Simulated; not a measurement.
# Ir4As4S4, LDA: a self-consistent calculation at fixed positions

Program: an electronic-structure code (development build), plane waves with its own PAW datasets. The cell is a slab in vacuum. It was generated, and needn't be a real material.

## Input

Lengths are in Å, energies in eV and positions fractional. Keys for the starting density, mixing and convergence are left out.

```yaml
crystal:
  lattice:
    - [5.595371, 0.0, 0.0]
    - [-0.182501, 5.971975, 0.0]
    - [0.0, 0.0, 20.39246869]
  atoms:
    - { symbol: Ir, position: [0.983011, 0.768217, 0.57052065] }
    - { symbol: Ir, position: [0.498913, 0.29634, 0.56804612] }
    - { symbol: Ir, position: [0.497212, 0.747536, 0.43250129] }
    - { symbol: Ir, position: [0.991292, 0.271856, 0.43350328] }
    - { symbol: As, position: [0.615015, 0.133128, 0.4634232] }
    - { symbol: As, position: [0.125589, 0.887693, 0.39628954] }
    - { symbol: As, position: [0.118883, 0.163461, 0.53676749] }
    - { symbol: As, position: [0.613526, 0.909506, 0.60152159] }
    - { symbol: S, position: [0.370246, 0.368062, 0.40077821] }
    - { symbol: S, position: [0.866502, 0.643263, 0.46516183] }
    - { symbol: S, position: [0.885017, 0.394628, 0.60371047] }
    - { symbol: S, position: [0.383842, 0.642203, 0.53803557] }
kpoints:
  mp_grid: { grid: [3, 3, 1], shift: [0.5, 0.0, 0.0] }
magnetization:
  spin_polarized: false
scf:
  occupations: { method: fermi_dirac }
hamiltonian:
  pseudopotentials: { kind: paw }
  xc: lda
basis:
  ecutwfc: 420
efield:
  axis: 3
  dipole_correction: true
```

## Result

- Free energy: -69226.4734 eV per cell, -5768.8728 eV per atom (its zero depends on the PAW datasets)
- Energy extrapolated to zero smearing: -69226.4121 eV per cell
- Valence electrons: 152
- k-points at the start of the run: 5
- Spin: not polarised

Electrons near each atom are the smooth valence density's integral over a sphere (radii in Å: Ir 1.40, As 1.40, S 1.32). The spheres may overlap, only waves up to 11 Å⁻¹ are summed, and the values aren't ionic charges.

| Atom | Electrons |
|---|---|
| Ir 1 | 16.13 |
| Ir 2 | 16.32 |
| Ir 3 | 16.25 |
| Ir 4 | 16.32 |
| As 5 | 14.48 |
| As 6 | 14.09 |
| As 7 | 14.51 |
| As 8 | 14.19 |
| S 9 | 5.47 |
| S 10 | 5.56 |
| S 11 | 5.45 |
| S 12 | 5.61 |

Long-wave Fourier components of the smooth valence density, as the integral over the cell of the density times exp(-iG·r), in electrons:

| h k l | d, Å | Re | Im |
|---|---|---|---|
| 0 0 1 | 20.392 | -135 | 0.54 |
| 0 0 2 | 10.196 | 89.2 | -0.82 |
| 0 0 3 | 6.798 | -32.9 | 0.69 |
| 0 1 0 | 5.972 | 19.3 | -3.88 |
| 0 1 1 | 5.731 | -15.8 | 5.04 |
| 0 1 -1 | 5.731 | -17.2 | 6.07 |
| 1 0 0 | 5.593 | -1.03 | 1.05 |
| 1 0 1 | 5.394 | -8.36 | -5.33 |
| 1 0 -1 | 5.394 | 10.6 | 3.14 |
| 0 1 2 | 5.153 | 8.36 | -8.91 |
| 0 1 -2 | 5.153 | 10.5 | -10.5 |
| 0 0 4 | 5.098 | -15.8 | -0.19 |
| 1 0 2 | 4.904 | 11.7 | 6.90 |
| 1 0 -2 | 4.904 | -14.1 | -4.58 |

This state isn't known to be the ground state.
